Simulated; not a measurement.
# YZn5, PBE: a self-consistent calculation at fixed positions

Program: an electronic-structure code (development build), plane waves with its own PAW datasets. The cell is a known structure type with other elements put in, at an estimated volume. It was generated, and needn't be a real material.

## Input

Lengths are in Å, energies in eV and positions fractional. Keys for the starting density, mixing and convergence are left out.

```yaml
crystal:
  lattice:
    - [2.701239, 4.67868, 0.0]
    - [-2.701239, 4.67868, 0.0]
    - [0.0, 0.0, 4.244521]
  atoms:
    - { symbol: "Y", position: [0.0, 0.0, 0.0] }
    - { symbol: Zn, position: [0.5, 0.5, 0.5] }
    - { symbol: Zn, position: [0.5, 0.0, 0.5] }
    - { symbol: Zn, position: [0.0, 0.5, 0.5] }
    - { symbol: Zn, position: [0.3333, 0.3334, 0.0] }
    - { symbol: Zn, position: [0.6666, 0.6667, 0.0] }
kpoints:
  mp_grid: { grid: [4, 4, 4], shift: [0.0, 0.0, 0.0] }
magnetization:
  spin_polarized: false
scf:
  occupations: { method: fermi_dirac, width: 0.0131 }
  lower_state_search: "off"
hamiltonian:
  pseudopotentials: { kind: paw }
  xc: pbe
basis:
  ecutwfc: 420
```

## Result

- Free energy: -20445.4831 eV per cell, -3407.5805 eV per atom (its zero depends on the PAW datasets)
- Energy extrapolated to zero smearing: -20445.4816 eV per cell
- Valence electrons: 71
- k-points at the start of the run: 21
- Spin: not polarised

Electrons near each atom are the smooth valence density's integral over a sphere (radii in Å: Y 1.40, Zn 1.40). The spheres may overlap, only waves up to 11 Å⁻¹ are summed, and the values aren't ionic charges.

| Atom | Electrons |
|---|---|
| Y 1 | 8.68 |
| Zn 2 | 11.36 |
| Zn 3 | 11.36 |
| Zn 4 | 11.36 |
| Zn 5 | 11.37 |
| Zn 6 | 11.37 |

Long-wave Fourier components of the smooth valence density, as its integral over the cell times exp(-iG·r), in electrons:

| h k l | d, Å | Re | Im |
|---|---|---|---|
| 0 1 0 | 4.679 | -12.6 | 0.00 |
| 1 0 0 | 4.679 | -12.6 | 0.00 |
| 1 1 0 | 4.679 | -12.6 | 0.00 |
| 0 0 1 | 4.245 | -2.73 | 0.00 |
| 0 1 1 | 3.144 | 5.43 | 0.00 |
| 0 1 -1 | 3.144 | 5.43 | 0.00 |
| 1 0 1 | 3.144 | 5.43 | 0.00 |
| 1 0 -1 | 3.144 | 5.43 | 0.00 |
| 1 1 1 | 3.144 | 5.43 | 0.00 |
| 1 1 -1 | 3.144 | 5.43 | 0.00 |
| 1 -1 0 | 2.701 | 12.4 | 0.01 |
| 1 2 0 | 2.701 | 12.4 | -0.01 |
| 2 1 0 | 2.701 | 12.4 | 0.01 |
| 0 2 0 | 2.339 | 18.1 | 0.00 |

This state isn't known to be the ground state.
